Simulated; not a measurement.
# PrSe, a composed functional: a self-consistent calculation at fixed positions

Program: an electronic-structure code (development build), plane waves with its own PAW datasets. The cell matches entry 1538158 of the Crystallography Open Database, at 1.022 times its volume per atom.

## Input

Lengths are in Å, energies in eV and positions fractional. Keys for the starting density, mixing and convergence are left out.

```yaml
crystal:
  lattice:
    - [0.0, 2.993217, 2.993217]
    - [2.993217, 0.0, 2.993217]
    - [2.993217, 2.993217, 0.0]
  atoms:
    - { symbol: Pr, position: [0.0, 0.0, 0.0] }
    - { symbol: Se, position: [0.5, 0.5, 0.5] }
kpoints:
  mp_grid: { grid: [5, 5, 5], shift: [0.0, 0.0, 0.0] }
magnetization:
  spin_polarized: false
scf:
  occupations: { method: methfessel_paxton, width: 0.0414 }
  lower_state_search: "off"
hamiltonian:
  pseudopotentials: { kind: paw }
  xc: { exchange: { rpw86: 0.3, pbe: 0.7 }, correlation: pbe }
basis:
  ecutwfc: 420
```

## Result

- Free energy: -12434.3359 eV per cell, -6217.1680 eV per atom (its zero depends on the PAW datasets)
- Energy extrapolated to zero smearing: -12434.3364 eV per cell
- Valence electrons: 29
- k-points at the start of the run: 10
- Spin: not polarised

Electrons near each atom are the smooth valence density's integral over a sphere (radii in Å: Pr 1.40, Se 1.40). The spheres may overlap, only waves up to 11 Å⁻¹ are summed, and the values aren't ionic charges.

| Atom | Electrons |
|---|---|
| Pr 1 | 10.42 |
| Se 2 | 15.20 |

Long-wave Fourier components of the smooth valence density, as its integral over the cell times exp(-iG·r), in electrons:

| h k l | d, Å | Re | Im |
|---|---|---|---|
| 0 0 1 | 3.456 | -5.17 | 0.00 |
| 0 1 0 | 3.456 | -5.17 | 0.00 |
| 1 0 0 | 3.456 | -5.17 | 0.00 |
| 1 1 1 | 3.456 | -5.17 | 0.00 |
| 0 1 1 | 2.993 | 16.5 | 0.00 |
| 1 0 1 | 2.993 | 16.5 | 0.00 |
| 1 1 0 | 2.993 | 16.5 | 0.00 |
| 0 1 -1 | 2.116 | 11.1 | 0.00 |
| 1 0 -1 | 2.116 | 11.1 | 0.00 |
| 1 1 2 | 2.116 | 11.1 | 0.00 |
| 1 2 1 | 2.116 | 11.1 | 0.00 |
| 1 -1 0 | 2.116 | 11.1 | 0.00 |
| 2 1 1 | 2.116 | 11.1 | 0.00 |
| 0 1 2 | 1.805 | -5.21 | 0.00 |

This state isn't known to be the ground state.
